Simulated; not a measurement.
# Se2Pt3Cs, a composed functional: a self-consistent calculation at fixed positions

Program: an electronic-structure code (development build), plane waves with its own PAW datasets. The cell is a known structure type with other elements put in, at an estimated volume, with no exact symmetry. It was generated, and needn't be a real material.

## Input

Lengths are in Å, energies in eV and positions fractional. Keys for the starting density, mixing and convergence are left out.

```yaml
crystal:
  lattice:
    - [6.09579601, 0.00025699, 0.00142682]
    - [-3.04767575, 5.27953447, -0.00108153]
    - [0.00117083, -0.00034827, 5.00032342]
  atoms:
    - { symbol: Se, position: [0.658625, 0.330651, 0.327451] }
    - { symbol: Se, position: [0.352627, 0.679165, 0.714206] }
    - { symbol: Pt, position: [0.494653, 0.987134, 0.994585] }
    - { symbol: Pt, position: [0.97836, 0.489737, 0.988642] }
    - { symbol: Pt, position: [0.478046, 0.484611, 0.997625] }
    - { symbol: Cs, position: [0.965686, 0.98213, 0.513675] }
kpoints:
  mp_grid: { grid: [4, 4, 4], shift: [0.0, 0.0, 0.5] }
magnetization:
  spin_polarized: false
scf:
  occupations: { method: gaussian, width: 0.0244 }
  lower_state_search: "off"
hamiltonian:
  pseudopotentials: { kind: paw }
  xc: { exchange: { pbe: 0.29, b88: 0.71 }, correlation: lyp }
basis:
  ecutwfc: 420
```

## Result

- Free energy: -54249.5133 eV per cell, -9041.5855 eV per atom (its zero depends on the PAW datasets)
- Energy extrapolated to zero smearing: -54249.5119 eV per cell
- Valence electrons: 95
- k-points at the start of the run: 32
- Spin: not polarised

Electrons near each atom are the smooth valence density's integral over a sphere (radii in Å: Se 1.40, Pt 1.40, Cs 1.40). The spheres may overlap, only waves up to 11 Å⁻¹ are summed, and the values aren't ionic charges.

| Atom | Electrons |
|---|---|
| Se 1 | 15.29 |
| Se 2 | 15.85 |
| Pt 3 | 17.13 |
| Pt 4 | 16.93 |
| Pt 5 | 17.07 |
| Cs 6 | 6.70 |

Long-wave Fourier components of the smooth valence density, as its integral over the cell times exp(-iG·r), in electrons:

| h k l | d, Å | Re | Im |
|---|---|---|---|
| 0 1 0 | 5.280 | -21.8 | -0.15 |
| 1 0 0 | 5.279 | -25.1 | 1.34 |
| 1 -1 0 | 5.279 | -22.0 | 0.93 |
| 0 0 1 | 5.000 | 29.2 | 3.51 |
| 1 -1 1 | 3.631 | -32.4 | 1.22 |
| 1 0 1 | 3.631 | 6.23 | -4.62 |
| 0 1 -1 | 3.631 | 7.21 | 1.24 |
| 0 1 1 | 3.630 | -32.5 | 0.90 |
| 1 0 -1 | 3.630 | -30.0 | -3.26 |
| 1 -1 -1 | 3.629 | 7.11 | 3.62 |
| 1 1 0 | 3.048 | 13.5 | -1.39 |
| 1 -2 0 | 3.048 | 14.0 | 2.66 |
| 2 -1 0 | 3.048 | 14.0 | -4.32 |
| 0 2 0 | 2.640 | 18.8 | 5.78 |

This state isn't known to be the ground state.
